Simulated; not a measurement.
# PdTe2, a composed functional: a self-consistent calculation at fixed positions

Program: an electronic-structure code (development build), plane waves with its own PAW datasets. The cell is a known structure type with other elements put in, at an estimated volume. It was generated, and needn't be a real material.

## Input

Lengths are in Å, energies in eV and positions fractional. Keys for the starting density, mixing and convergence are left out.

```yaml
crystal:
  lattice:
    - [1.981815, 3.432604, 0.0]
    - [-1.981815, 3.432604, 0.0]
    - [0.0, 0.0, 5.141473]
  atoms:
    - { symbol: Pd, position: [0.0, 0.0, 0.0], spin: 0.7 }
    - { symbol: Te, position: [0.3333, 0.3334, 0.25] }
    - { symbol: Te, position: [0.6667, 0.6666, 0.75] }
  symmetry: { detect: false, time_reversal: true }
kpoints:
  mp_grid: { grid: [5, 5, 4], shift: [0, 0, 0] }
magnetization:
  spin_polarized: true
scf:
  occupations: { method: fermi_dirac, width: 0.0337 }
hamiltonian:
  pseudopotentials: { kind: paw }
  xc: { preset: r2scan0, exx: 0.328 }
basis:
  ecutwfc: 500
```

## Result

- Free energy: -20974.7342 eV per cell, -6991.5781 eV per atom (its zero depends on the PAW datasets)
- Valence electrons: 50
- Spin: collinear
- Total spin moment of the cell: about 0.1 μB

Electrons near each atom are the smooth valence density's integral over a sphere (radii in Å: Pd 1.40, Te 1.40). The spheres may overlap, only waves up to 11 Å⁻¹ are summed, and the values aren't ionic charges. The spin moments are the program's own, from other spheres that don't overlap.

| Atom | Electrons | Spin moment, μB |
|---|---|---|
| Pd 1 | 17.67 | 0.03 |
| Te 2 | 14.13 | 0.01 |
| Te 3 | 14.13 | 0.01 |

Long-wave Fourier components of the smooth valence density, as its integral over the cell times exp(-iG·r), in electrons:

| h k l | d, Å | Re | Im |
|---|---|---|---|
| 0 0 1 | 5.141 | 15.3 | 0.00 |
| 0 1 0 | 3.433 | 2.44 | 0.00 |
| 1 0 0 | 3.433 | 2.45 | 0.00 |
| 1 1 0 | 3.433 | 2.45 | 0.00 |
| 0 1 1 | 2.855 | -4.30 | 0.00 |
| 0 1 -1 | 2.855 | 26.7 | 0.00 |
| 1 0 1 | 2.855 | -4.31 | 0.00 |
| 1 0 -1 | 2.855 | 26.7 | 0.00 |
| 1 1 1 | 2.855 | 26.7 | 0.00 |
| 1 1 -1 | 2.855 | -4.31 | 0.00 |
| 0 0 2 | 2.571 | -5.99 | 0.00 |
| 0 1 2 | 2.058 | 13.9 | 0.00 |
| 0 1 -2 | 2.058 | 13.9 | 0.00 |
| 1 0 2 | 2.058 | 13.9 | 0.00 |

This state isn't known to be the ground state.
